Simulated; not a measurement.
# YCo5, PBE: a self-consistent calculation at fixed positions

Program: an electronic-structure code (development build), plane waves with its own PAW datasets. The cell is a slab in vacuum. It was generated, and needn't be a real material.

## Input

Lengths are in Å, energies in eV and positions fractional. Keys for the starting density, mixing and convergence are left out.

```yaml
crystal:
  lattice:
    - [4.813834, 0.0, 0.0]
    - [2.47268, -5.624342, 0.0]
    - [0.0, 0.0, 12.55541]
  atoms:
    - { symbol: "Y", position: [0.220621, 0.585179, 0.194431] }
    - { symbol: Co, position: [0.742557, 0.08702, 0.167382] }
    - { symbol: Co, position: [0.628452, 0.814137, 0.077952] }
    - { symbol: Co, position: [0.145493, 0.134644, 0.186079] }
    - { symbol: Co, position: [0.4368, 0.26471, 0.045074] }
    - { symbol: Co, position: [0.716372, 0.468883, 0.118898] }
kpoints:
  mp_grid: { grid: [4, 3, 1], shift: [0.0, 0.5, 0.0] }
magnetization:
  spin_polarized: false
scf:
  occupations: { method: fermi_dirac }
  lower_state_search: "off"
hamiltonian:
  pseudopotentials: { kind: paw }
  xc: pbe
basis:
  ecutwfc: 420
```

## Result

- Free energy: -29470.7108 eV per cell, -4911.7851 eV per atom (its zero depends on the PAW datasets)
- Energy extrapolated to zero smearing: -29470.4158 eV per cell
- Valence electrons: 96
- k-points at the start of the run: 7
- Spin: not polarised

Electrons near each atom are the smooth valence density's integral over a sphere (radii in Å: Y 1.40, Co 1.39). The spheres may overlap, only waves up to 11 Å⁻¹ are summed, and the values aren't ionic charges.

| Atom | Electrons |
|---|---|
| Y 1 | 9.01 |
| Co 2 | 17.06 |
| Co 3 | 16.68 |
| Co 4 | 16.61 |
| Co 5 | 16.64 |
| Co 6 | 17.06 |

Long-wave Fourier components of the smooth valence density, as its integral over the cell times exp(-iG·r), in electrons:

| h k l | d, Å | Re | Im |
|---|---|---|---|
| 0 0 1 | 12.555 | 61.3 | -63.4 |
| 0 0 2 | 6.278 | -2.53 | -68.0 |
| 0 1 0 | 5.624 | 5.69 | -19.5 |
| 0 1 1 | 5.133 | -12.4 | -17.5 |
| 0 1 -1 | 5.133 | 14.0 | -4.89 |
| 1 1 0 | 4.444 | -5.36 | 0.60 |
| 1 0 0 | 4.407 | -17.0 | 15.2 |
| 1 1 1 | 4.189 | -11.8 | -0.04 |
| 1 1 -1 | 4.189 | -5.09 | 4.10 |
| 0 1 2 | 4.189 | -18.5 | 0.45 |
| 0 1 -2 | 4.189 | 4.10 | 6.81 |
| 0 0 3 | 4.185 | -32.4 | -27.7 |
| 1 0 1 | 4.158 | -11.6 | 16.2 |
| 1 0 -1 | 4.158 | -28.5 | 12.5 |

This state isn't known to be the ground state.
